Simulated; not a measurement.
# Au2O2Cs6, r2SCAN0: a self-consistent calculation at fixed positions

Program: an electronic-structure code (development build), plane waves with its own PAW datasets. The cell matches entry 1510109 of the Crystallography Open Database, at 0.981 times its volume per atom.

## Input

Lengths are in Å, energies in eV and positions fractional. Keys for the starting density, mixing and convergence are left out.

```yaml
crystal:
  lattice:
    - [7.780074, 0.0, 0.0]
    - [-3.890037, 6.737743, 0.0]
    - [0.0, 0.0, 7.014984]
  atoms:
    - { symbol: Au, position: [0.6667, 0.3333, 0.25] }
    - { symbol: Au, position: [0.3334, 0.6667, 0.75] }
    - { symbol: O, position: [0.0, 0.0, 0.0] }
    - { symbol: O, position: [0.0, 0.0, 0.5] }
    - { symbol: Cs, position: [0.1598, 0.3196, 0.25] }
    - { symbol: Cs, position: [0.8402, 0.1598, 0.75] }
    - { symbol: Cs, position: [0.6804, 0.8402, 0.25] }
    - { symbol: Cs, position: [0.8402, 0.6804, 0.75] }
    - { symbol: Cs, position: [0.1598, 0.8402, 0.25] }
    - { symbol: Cs, position: [0.3196, 0.1598, 0.75] }
kpoints:
  mp_grid: { grid: [2, 2, 2], shift: [0, 0, 0] }
magnetization:
  spin_polarized: false
scf:
  occupations: { method: fermi_dirac, width: 0.0856 }
hamiltonian:
  pseudopotentials: { kind: paw }
  xc: r2scan0
basis:
  ecutwfc: 500
```

## Result

The hybrid ran on the mesh above. Its free energy and density were then corrected to a 3×3×3 mesh, by adding the change that an r2SCAN run showed between the two meshes.

- Free energy: -61577.3625 eV per cell, -6157.7362 eV per atom (its zero depends on the PAW datasets)
- Valence electrons: 104
- k-points at the start of the run: 6
- Spin: not polarised

Electrons near each atom are the smooth valence density's integral over a sphere (radii in Å: Au 1.40, O 0.95, Cs 1.40). The spheres may overlap, only waves up to 11 Å⁻¹ are summed, and the values aren't ionic charges.

| Atom | Electrons |
|---|---|
| Au 1 | 17.80 |
| Au 2 | 17.80 |
| O 3 | 5.62 |
| O 4 | 5.62 |
| Cs 5 | 6.71 |
| Cs 6 | 6.71 |
| Cs 7 | 6.71 |
| Cs 8 | 6.71 |
| Cs 9 | 6.71 |
| Cs 10 | 6.71 |

Long-wave Fourier components of the smooth valence density, as its integral over the cell times exp(-iG·r), in electrons:

| h k l | d, Å | Re | Im |
|---|---|---|---|
| 0 1 0 | 6.738 | 3.90 | 0.00 |
| 1 0 0 | 6.738 | 3.89 | 0.01 |
| 1 -1 0 | 6.738 | 3.89 | 0.01 |
| 0 1 1 | 4.859 | -18.5 | 0.00 |
| 0 1 -1 | 4.859 | 18.5 | 0.00 |
| 1 0 1 | 4.859 | 18.5 | -0.01 |
| 1 0 -1 | 4.859 | -18.5 | 0.01 |
| 1 -1 1 | 4.859 | -18.5 | 0.01 |
| 1 -1 -1 | 4.859 | 18.5 | -0.01 |
| 1 1 0 | 3.890 | 30.6 | -0.01 |
| 1 -2 0 | 3.890 | 30.6 | -0.01 |
| 2 -1 0 | 3.890 | 30.6 | -0.02 |
| 0 0 2 | 3.507 | -40.0 | 0.00 |
| 0 2 0 | 3.369 | -14.0 | 0.00 |

This state isn't known to be the ground state.
